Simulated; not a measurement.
# Br6Dy2, RPBE +U: a self-consistent calculation at fixed positions

Program: an electronic-structure code (development build), plane waves with its own PAW datasets. The cell is a known structure type with other elements put in, at an estimated volume. It was generated, and needn't be a real material.

## Input

Lengths are in Å, energies in eV and positions fractional. Keys for the starting density, mixing and convergence are left out.

```yaml
crystal:
  lattice:
    - [3.975888, 0.0, 0.0]
    - [1.987944, -6.155021, 0.0]
    - [0.0, 0.0, -8.863439]
  atoms:
    - { symbol: Br, position: [0.5864, 0.8272, 0.75] }
    - { symbol: Br, position: [0.4136, 0.1728, 0.25] }
    - { symbol: Br, position: [0.1479, 0.7042, 0.4335] }
    - { symbol: Br, position: [0.8521, 0.2958, 0.9335] }
    - { symbol: Br, position: [0.8521, 0.2958, 0.5665] }
    - { symbol: Br, position: [0.1479, 0.7042, 0.0665] }
    - { symbol: Dy, position: [0.2432, 0.5136, 0.75] }
    - { symbol: Dy, position: [0.7568, 0.4864, 0.25] }
kpoints:
  mp_grid: { grid: [5, 3, 2], shift: [0.5, 0.0, 0.0] }
magnetization:
  spin_polarized: false
scf:
  occupations: { method: fermi_dirac, width: 0.0244 }
hamiltonian:
  pseudopotentials: { kind: paw }
  xc: rpbe
  hubbard: { projectors: atomic, sites: [{ species: Dy, l: f, u_eff: 4.01 }] }
basis:
  ecutwfc: 420
```

## Result

- Free energy: -37971.2863 eV per cell, -4746.4108 eV per atom (its zero depends on the PAW datasets)
- Energy extrapolated to zero smearing: -37971.2684 eV per cell
- Valence electrons: 82
- k-points at the start of the run: 16 (the crystal's symmetry wasn't imposed)
- Spin: not polarised

Electrons near each atom are the smooth valence density's integral over a sphere (radii in Å: Br 1.40, Dy 1.40). The spheres may overlap, only waves up to 11 Å⁻¹ are summed, and the values aren't ionic charges.

| Atom | Electrons |
|---|---|
| Br 1 | 6.14 |
| Br 2 | 6.14 |
| Br 3 | 6.14 |
| Br 4 | 6.14 |
| Br 5 | 6.14 |
| Br 6 | 6.14 |
| Dy 7 | 17.80 |
| Dy 8 | 17.80 |

Eigenvalues of the Hubbard occupation matrices (for one spin):

- Dy 7 4f: 0.01 0.02 0.71 1.00 1.00 1.00 1.00
- Dy 8 4f: 0.01 0.02 0.71 1.00 1.00 1.00 1.00

Long-wave Fourier components of the smooth valence density, as the integral over the cell of the density times exp(-iG·r), in electrons:

| h k l | d, Å | Re | Im |
|---|---|---|---|
| 0 1 0 | 6.155 | -35.7 | 0.00 |
| 0 1 1 | 5.056 | -3.94 | 0.00 |
| 0 1 -1 | 5.056 | 3.94 | 0.00 |
| 0 0 2 | 4.432 | -27.9 | 0.00 |
| 1 0 0 | 3.783 | 4.00 | 0.00 |
| 1 1 0 | 3.783 | 4.00 | 0.00 |
| 0 1 2 | 3.596 | 21.7 | 0.00 |
| 0 1 -2 | 3.596 | 21.7 | 0.00 |
| 1 0 1 | 3.480 | 19.0 | 0.00 |
| 1 0 -1 | 3.480 | -19.0 | 0.00 |
| 1 1 1 | 3.480 | -19.0 | 0.00 |
| 1 1 -1 | 3.480 | 19.0 | 0.00 |
| 0 2 0 | 3.078 | 12.0 | 0.00 |
| 0 2 1 | 2.907 | -2.63 | 0.00 |

This state isn't known to be the ground state. Spin polarisation was switched off, and a magnetic state may lie much lower.
